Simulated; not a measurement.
# CdSe, PBE: a self-consistent calculation at fixed positions

Program: an electronic-structure code (development build), plane waves with its own PAW datasets. The cell is a slab in vacuum. It was generated, and needn't be a real material.

## Input

Lengths are in Å, energies in eV and positions fractional. Keys for the starting density, mixing and convergence are left out.

```yaml
crystal:
  lattice:
    - [4.40004, 0.0, 0.0]
    - [-0.057162, -4.266397, 0.0]
    - [0.0, 0.0, 18.32779209]
  atoms:
    - { symbol: Cd, position: [0.660509, 0.4471, 0.53721367] }
    - { symbol: Se, position: [0.112695, 0.333869, 0.46278633] }
kpoints:
  mp_grid: { grid: [4, 4, 1], shift: [0.0, 0.5, 0.0] }
magnetization:
  spin_polarized: false
scf:
  occupations: { method: fermi_dirac }
hamiltonian:
  pseudopotentials: { kind: paw }
  xc: pbe
basis:
  ecutwfc: 420
efield:
  axis: 3
  dipole_correction: true
  amplitude: -0.204
```

## Result

- Free energy: -13722.8561 eV per cell, -6861.4281 eV per atom (its zero depends on the PAW datasets)
- Energy extrapolated to zero smearing: -13722.8449 eV per cell
- Valence electrons: 36
- k-points at the start of the run: 8
- Spin: not polarised

Electrons near each atom are the smooth valence density's integral over a sphere (radii in Å: Cd 1.40, Se 1.40). The spheres may overlap, only waves up to 11 Å⁻¹ are summed, and the values aren't ionic charges.

| Atom | Electrons |
|---|---|
| Cd 1 | 18.63 |
| Se 2 | 14.83 |

Long-wave Fourier components of the smooth valence density, as its integral over the cell times exp(-iG·r), in electrons:

| h k l | d, Å | Re | Im |
|---|---|---|---|
| 0 0 1 | 18.328 | -34.6 | 0.86 |
| 0 0 2 | 9.164 | 30.6 | -1.62 |
| 0 0 3 | 6.109 | -24.8 | 2.21 |
| 0 0 4 | 4.582 | 17.9 | -2.60 |
| 1 0 0 | 4.400 | 1.49 | 5.05 |
| 1 0 1 | 4.278 | -6.49 | -9.11 |
| 1 0 -1 | 4.278 | 3.64 | -0.62 |
| 0 1 0 | 4.266 | -21.7 | -16.4 |
| 0 1 1 | 4.155 | 19.6 | 13.8 |
| 0 1 -1 | 4.155 | 22.2 | 17.8 |
| 1 0 2 | 3.966 | 10.8 | 12.4 |
| 1 0 -2 | 3.966 | -8.32 | -3.66 |
| 0 1 2 | 3.868 | -16.1 | -10.4 |
| 0 1 -2 | 3.868 | -21.1 | -17.9 |

This state isn't known to be the ground state.
